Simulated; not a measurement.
# Fe2Y2Au2, r2SCAN with spin-orbit coupling: a self-consistent calculation at fixed positions

Program: an electronic-structure code (development build), plane waves with its own PAW datasets. The cell is a known structure type with other elements put in, at an estimated volume. It was generated, and needn't be a real material.

## Input

Lengths are in Å, energies in eV and positions fractional. Keys for the starting density, mixing and convergence are left out.

```yaml
crystal:
  lattice:
    - [2.152464, 3.728177, 0.0]
    - [-2.152464, 3.728177, 0.0]
    - [0.0, 0.0, 6.846837]
  atoms:
    - { symbol: Fe, position: [0.6667, 0.6666, 0.47249], spin: 4, spin_axis: [0.0, 0.0, 1.0] }
    - { symbol: Fe, position: [0.3334, 0.3333, 0.97249], spin: 4, spin_axis: [0.0, 0.0, 1.0] }
    - { symbol: "Y", position: [0.0, 0.0, 0.2498] }
    - { symbol: "Y", position: [0.0, 0.0, 0.7498] }
    - { symbol: Au, position: [0.6667, 0.6666, 0.07] }
    - { symbol: Au, position: [0.3334, 0.3333, 0.57] }
kpoints:
  mp_grid: { grid: [5, 5, 3], shift: [0.0, 0.0, 0.0] }
magnetization:
  noncollinear: true
  spin_orbit: true
scf:
  occupations: { method: fermi_dirac }
hamiltonian:
  pseudopotentials: { kind: paw_fr }
  xc: r2scan
basis:
  ecutwfc: 500
```

## Result

- Free energy: -42957.2353 eV per cell, -7159.5392 eV per atom (its zero depends on the PAW datasets)
- Energy extrapolated to zero smearing: -42957.1326 eV per cell
- Valence electrons: 92
- k-points at the start of the run: 40
- Spin: spinor wavefunctions
- Total spin moment of the cell: about (0.0, 0.0, 4.9) μB

Electrons near each atom are the smooth valence density's integral over a sphere (radii in Å: Fe 1.40, Y 1.40, Au 1.40). The spheres may overlap, only waves up to 11 Å⁻¹ are summed, and the values aren't ionic charges. The spin moments are the program's own, under a smooth weight round each atom that overlaps its neighbours', so an atom can show some of a neighbour's spin and they needn't add up to the total.

| Atom | Electrons | Spin moment (x, y, z), μB |
|---|---|---|
| Fe 1 | 15.61 | 0.00, 0.00, 2.69 |
| Fe 2 | 15.61 | 0.00, 0.00, 2.69 |
| Y 3 | 9.05 | 0.00, 0.00, -0.15 |
| Y 4 | 9.05 | 0.00, 0.00, -0.15 |
| Au 5 | 18.22 | 0.00, 0.00, 0.06 |
| Au 6 | 18.22 | 0.00, 0.00, 0.06 |

Long-wave Fourier components of the smooth valence density, as its integral over the cell times exp(-iG·r), in electrons:

| h k l | d, Å | Re | Im |
|---|---|---|---|
| 1 0 0 | 3.728 | -13.4 | 0.01 |
| 0 1 0 | 3.728 | -13.4 | -0.01 |
| 1 1 0 | 3.728 | -13.4 | 0.00 |
| 0 0 2 | 3.423 | 27.5 | -11.8 |
| 1 0 1 | 3.274 | 12.9 | -0.68 |
| 1 0 -1 | 3.274 | -12.9 | -0.67 |
| 0 1 1 | 3.274 | 12.9 | -0.67 |
| 0 1 -1 | 3.274 | -12.9 | -0.68 |
| 1 1 1 | 3.274 | -12.9 | 0.68 |
| 1 1 -1 | 3.274 | 12.9 | 0.68 |
| 0 1 2 | 2.522 | -24.2 | 4.01 |
| 0 1 -2 | 2.522 | -24.2 | -4.02 |
| 1 0 2 | 2.522 | -24.2 | 4.02 |
| 1 0 -2 | 2.522 | -24.2 | -4.01 |

This state isn't known to be the ground state.
